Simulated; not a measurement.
# Br6Ge2, PBE with spin-orbit coupling: a self-consistent calculation at fixed positions

Program: an electronic-structure code (development build), plane waves with its own PAW datasets. The cell is a known structure type with other elements put in, then strained and with its atoms displaced. It was generated, and needn't be a real material.

## Input

Lengths are in Å, energies in eV and positions fractional. Keys for the starting density, mixing and convergence are left out.

```yaml
crystal:
  lattice:
    - [3.256768, 5.878596, -0.089895]
    - [3.290954, -5.898419, 0.049226]
    - [2.393635, 0.079477, -7.211305]
  atoms:
    - { symbol: Br, position: [0.728218, 0.745004, 0.771802] }
    - { symbol: Br, position: [0.272704, 0.252348, 0.265834] }
    - { symbol: Br, position: [0.416373, 0.098905, 0.775427] }
    - { symbol: Br, position: [0.876876, 0.550041, 0.228158] }
    - { symbol: Br, position: [0.559764, 0.897017, 0.237869] }
    - { symbol: Br, position: [0.106544, 0.401736, 0.774152] }
    - { symbol: Ge, position: [0.468798, 0.47704, 0.638039] }
    - { symbol: Ge, position: [0.491998, 0.529319, 0.332324] }
kpoints:
  mp_grid: { grid: [4, 3, 3], shift: [0.5, 0.5, 0.5] }
magnetization:
  noncollinear: true
  spin_orbit: true
scf:
  occupations: { method: fermi_dirac }
hamiltonian:
  pseudopotentials: { kind: paw_fr }
  xc: pbe
basis:
  ecutwfc: 420
```

## Result

- Free energy: -25293.2413 eV per cell, -3161.6552 eV per atom (its zero depends on the PAW datasets)
- Energy extrapolated to zero smearing: -25293.2413 eV per cell
- Valence electrons: 70
- k-points at the start of the run: 18
- Spin: spinor wavefunctions, with every site's spin moment under 0.01 μB

Electrons near each atom are the smooth valence density's integral over a sphere (radii in Å: Br 1.40, Ge 1.40). The spheres may overlap, only waves up to 11 Å⁻¹ are summed, and the values aren't ionic charges.

| Atom | Electrons |
|---|---|
| Br 1 | 6.08 |
| Br 2 | 6.58 |
| Br 3 | 6.02 |
| Br 4 | 6.04 |
| Br 5 | 6.09 |
| Br 6 | 6.14 |
| Ge 7 | 13.33 |
| Ge 8 | 13.89 |

Long-wave Fourier components of the smooth valence density, as its integral over the cell times exp(-iG·r), in electrons:

| h k l | d, Å | Re | Im |
|---|---|---|---|
| 0 0 1 | 7.195 | -11.2 | -1.31 |
| 1 -1 0 | 5.887 | 25.8 | 3.34 |
| 0 1 0 | 5.517 | -25.0 | -0.81 |
| 1 0 0 | 5.457 | -26.9 | -3.16 |
| 1 0 1 | 5.134 | 15.9 | 4.82 |
| 0 1 1 | 5.107 | 16.7 | 2.72 |
| 1 -1 1 | 4.611 | -13.3 | -1.38 |
| 1 -1 -1 | 4.504 | -14.0 | -2.34 |
| 0 1 -1 | 3.892 | 8.59 | -1.08 |
| 1 0 -1 | 3.839 | 10.1 | 0.47 |
| 0 0 2 | 3.597 | -28.6 | 1.14 |
| 1 0 2 | 3.515 | 9.34 | 1.17 |
| 0 1 2 | 3.482 | 6.14 | 1.79 |
| 1 -2 0 | 3.336 | -18.3 | -2.89 |

This state isn't known to be the ground state.
